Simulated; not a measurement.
# Ge4V2Co4, PBE +U: a self-consistent calculation at fixed positions

Program: an electronic-structure code (development build), plane waves with its own PAW datasets. The cell is a known structure type with other elements put in, at an estimated volume. It was generated, and needn't be a real material.

## Input

Lengths are in Å, energies in eV and positions fractional. Keys for the starting density, mixing and convergence are left out.

```yaml
crystal:
  lattice:
    - [5.004816, 0.0, 0.0]
    - [0.0, 3.991386, 0.0]
    - [0.0, 0.0, 6.813507]
  symmetry: { detect: false, time_reversal: true }
  atoms:
    - { symbol: Ge, position: [0.25, 0.5, 0.803] }
    - { symbol: Ge, position: [0.75, 0.5, 0.197] }
    - { symbol: V, position: [0.0, 0.0, 0.0], spin: 2.0 }
    - { symbol: V, position: [0.5, 0.0, 0.0], spin: 2.0 }
    - { symbol: Co, position: [0.25, 0.5, 0.154], spin: -3.0 }
    - { symbol: Co, position: [0.75, 0.5, 0.846], spin: -3.0 }
    - { symbol: Co, position: [0.0, 0.5, 0.5], spin: 3.0 }
    - { symbol: Co, position: [0.5, 0.5, 0.5], spin: 3.0 }
    - { symbol: Ge, position: [0.25, 0.0, 0.374] }
    - { symbol: Ge, position: [0.75, 0.0, 0.626] }
kpoints:
  mp_grid: { grid: [4, 5, 3], shift: [0.0, 0.5, 0.0] }
magnetization:
  spin_polarized: true
scf:
  occupations: { method: fermi_dirac }
hamiltonian:
  pseudopotentials: { kind: paw }
  xc: pbe
  hubbard:
    sites:
      - { species: Co, l: d, u_eff: 6.56 }
      - { species: V, l: d, u_eff: 4.83 }
    projectors: all-electron-ortho-atomic
basis:
  ecutwfc: 420
```

## Result

- Free energy: -43488.3103 eV per cell, -4348.8310 eV per atom (its zero depends on the PAW datasets)
- Energy extrapolated to zero smearing: -43488.2607 eV per cell
- Valence electrons: 150
- k-points at the start of the run: 31
- Spin: collinear
- Total spin moment of the cell: about -0.3 μB

Electrons near each atom are the smooth valence density's integral over a sphere (radii in Å: Ge 1.40, V 1.40, Co 1.39). The spheres may overlap, only waves up to 11 Å⁻¹ are summed, and the values aren't ionic charges. The spin moments are the program's own, from other spheres that don't overlap.

| Atom | Electrons | Spin moment, μB |
|---|---|---|
| Ge 1 | 13.37 | -0.01 |
| Ge 2 | 13.36 | -0.03 |
| V 3 | 12.50 | 2.46 |
| V 4 | 12.49 | -2.44 |
| Co 5 | 17.03 | -1.75 |
| Co 6 | 17.03 | -1.76 |
| Co 7 | 17.04 | 1.71 |
| Co 8 | 17.03 | 1.69 |
| Ge 9 | 13.16 | -0.02 |
| Ge 10 | 13.16 | -0.03 |

Long-wave Fourier components of the smooth valence density, as its integral over the cell times exp(-iG·r), in electrons:

| h k l | d, Å | Re | Im |
|---|---|---|---|
| 0 0 1 | 6.814 | 0.16 | 0.00 |
| 1 0 1 | 4.034 | -18.1 | 0.01 |
| 1 0 -1 | 4.034 | 18.0 | 0.00 |
| 0 1 0 | 3.991 | -36.9 | 0.00 |
| 0 1 1 | 3.444 | 8.63 | -0.01 |
| 0 1 -1 | 3.444 | 8.63 | 0.01 |
| 0 0 2 | 3.407 | 19.0 | 0.00 |
| 1 1 1 | 2.837 | -10.8 | 0.00 |
| 1 1 -1 | 2.837 | 10.9 | 0.02 |
| 1 -1 1 | 2.837 | -10.8 | 0.00 |
| 1 -1 -1 | 2.837 | 10.9 | 0.02 |
| 1 0 2 | 2.816 | 7.22 | 0.00 |
| 1 0 -2 | 2.816 | -7.25 | 0.00 |
| 0 1 2 | 2.591 | 13.6 | -0.01 |

This state isn't known to be the ground state.
